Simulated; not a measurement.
# Mo2Cs4O8, r2SCAN: a self-consistent calculation at fixed positions

Program: an electronic-structure code (development build), plane waves with its own PAW datasets. The cell is a known structure type with other elements put in, then strained and with its atoms displaced. It was generated, and needn't be a real material.

## Input

Lengths are in Å, energies in eV and positions fractional. Keys for the starting density, mixing and convergence are left out.

```yaml
crystal:
  lattice:
    - [-0.010878, 6.477702, 0.017292]
    - [6.58487, -3.249896, -0.026574]
    - [3.508349, -0.025165, -7.249134]
  atoms:
    - { symbol: Mo, position: [0.16435, 0.347195, 0.775004] }
    - { symbol: Mo, position: [0.839074, 0.652063, 0.218514] }
    - { symbol: Cs, position: [0.853231, 0.696034, 0.739184] }
    - { symbol: Cs, position: [0.140344, 0.301964, 0.256227] }
    - { symbol: Cs, position: [0.508775, 0.023861, 0.758341] }
    - { symbol: Cs, position: [0.468698, 0.973734, 0.236247] }
    - { symbol: O, position: [0.325888, 0.669549, 0.614827] }
    - { symbol: O, position: [0.647024, 0.329486, 0.379785] }
    - { symbol: O, position: [0.081308, 0.172065, 0.646024] }
    - { symbol: O, position: [0.917513, 0.836365, 0.364924] }
    - { symbol: O, position: [0.369917, 0.288239, 0.919994] }
    - { symbol: O, position: [0.090736, 0.706086, 0.077903] }
    - { symbol: O, position: [0.6175, 0.721253, 0.077184] }
    - { symbol: O, position: [0.908867, 0.289408, 0.921279] }
kpoints:
  mp_grid: { grid: [3, 3, 3], shift: [0.0, 0.0, 0.5] }
magnetization:
  spin_polarized: false
scf:
  occupations: { method: fermi_dirac, width: 0.021 }
  lower_state_search: "off"
hamiltonian:
  pseudopotentials: { kind: paw }
  xc: r2scan
basis:
  ecutwfc: 500
```

## Result

- Free energy: -37235.4940 eV per cell, -2659.6781 eV per atom (its zero depends on the PAW datasets)
- Energy extrapolated to zero smearing: -37235.4940 eV per cell
- Valence electrons: 112
- k-points at the start of the run: 14
- Spin: not polarised

Electrons near each atom are the smooth valence density's integral over a sphere (radii in Å: Mo 1.40, Cs 1.40, O 0.95). The spheres may overlap, only waves up to 11 Å⁻¹ are summed, and the values aren't ionic charges.

| Atom | Electrons |
|---|---|
| Mo 1 | 13.50 |
| Mo 2 | 13.12 |
| Cs 3 | 6.73 |
| Cs 4 | 6.73 |
| Cs 5 | 6.71 |
| Cs 6 | 6.72 |
| O 7 | 5.59 |
| O 8 | 5.57 |
| O 9 | 5.65 |
| O 10 | 5.55 |
| O 11 | 5.65 |
| O 12 | 5.70 |
| O 13 | 5.57 |
| O 14 | 5.68 |

Long-wave Fourier components of the smooth valence density, as its integral over the cell times exp(-iG·r), in electrons:

| h k l | d, Å | Re | Im |
|---|---|---|---|
| 0 0 1 | 7.239 | 9.00 | 0.32 |
| 0 1 1 | 6.063 | 14.1 | -0.23 |
| 0 1 0 | 5.915 | -9.67 | -0.09 |
| 1 -1 0 | 5.683 | 8.47 | -0.17 |
| 1 0 0 | 5.680 | 12.3 | -1.64 |
| 1 -1 -1 | 5.026 | 19.8 | 0.27 |
| 1 0 1 | 4.995 | 18.9 | 0.73 |
| 1 0 -1 | 4.080 | -17.8 | -0.29 |
| 1 -1 1 | 4.066 | -20.4 | 0.78 |
| 0 1 2 | 3.953 | 23.3 | 1.72 |
| 0 1 -1 | 3.831 | -22.7 | 0.16 |
| 1 -2 -1 | 3.621 | -10.3 | 1.32 |
| 0 0 2 | 3.620 | -22.8 | -0.85 |
| 1 1 1 | 3.608 | -10.2 | -1.63 |

This state isn't known to be the ground state.
